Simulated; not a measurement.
# ZnYb, a composed functional: a self-consistent calculation at fixed positions

Program: an electronic-structure code (development build), plane waves with its own PAW datasets. The cell is strained, with displaced atoms. It was generated, and needn't be a real material.

## Input

Lengths are in Å, energies in eV and positions fractional. Keys for the starting density, mixing and convergence are left out.

```yaml
crystal:
  lattice:
    - [3.582025, -0.092197, -0.019097]
    - [-0.092197, 3.515189, 0.076236]
    - [-0.019097, 0.076236, 3.734635]
  atoms:
    - { symbol: Zn, position: [0.503187, 0.370956, 0.47898], spin: 0.0 }
    - { symbol: Yb, position: [0.11795, 0.880782, 0.111212], spin: 1.0 }
kpoints:
  mp_grid: { grid: [3, 3, 3], shift: [0, 0, 0] }
magnetization:
  spin_polarized: true
scf:
  occupations: { method: cold, width: 0.052 }
hamiltonian:
  pseudopotentials: { kind: paw }
  xc:
    exchange: pbe
    correlation: pbe
    exx: { coeff: 0.176, omega: 0.331 }
basis:
  ecutwfc: 420
```

## Result

The hybrid ran on the mesh above. Its free energy and density were then corrected to a 5×5×5 mesh, by adding the change that a PBE run showed between the two meshes.

- Free energy: -17112.7335 eV per cell, -8556.3667 eV per atom (its zero depends on the PAW datasets)
- Valence electrons: 36
- k-points at the start of the run: 14
- Spin: collinear
- Total spin moment of the cell: about 0.0 μB

Electrons near each atom are the smooth valence density's integral over a sphere (radii in Å: Zn 1.40, Yb 1.40). The spheres may overlap, only waves up to 11 Å⁻¹ are summed, and the values aren't ionic charges. The spin moments are the program's own, from other spheres that don't overlap.

| Atom | Electrons | Spin moment, μB |
|---|---|---|
| Zn 1 | 11.27 | 0.01 |
| Yb 2 | 22.21 | 0.02 |

Long-wave Fourier components of the smooth valence density, as its integral over the cell times exp(-iG·r), in electrons:

| h k l | d, Å | Re | Im |
|---|---|---|---|
| 0 0 1 | 3.732 | 4.76 | -13.1 |
| 1 0 0 | 3.578 | 4.07 | -12.1 |
| 0 1 0 | 3.509 | 6.79 | 5.53 |
| 0 1 1 | 2.611 | 19.6 | 7.04 |
| 1 0 -1 | 2.594 | 22.6 | -1.81 |
| 1 -1 0 | 2.573 | 6.39 | -20.5 |
| 1 0 1 | 2.572 | 9.53 | -13.9 |
| 0 1 -1 | 2.505 | 7.67 | 19.3 |
| 1 1 0 | 2.443 | 19.6 | 5.38 |
| 1 -1 -1 | 2.156 | 5.30 | -3.72 |
| 1 -1 1 | 2.083 | -12.3 | -6.07 |
| 1 1 1 | 2.066 | 5.73 | -13.2 |
| 1 1 -1 | 2.023 | 4.21 | 3.99 |
| 0 0 2 | 1.866 | 7.69 | -9.32 |

This state isn't known to be the ground state.
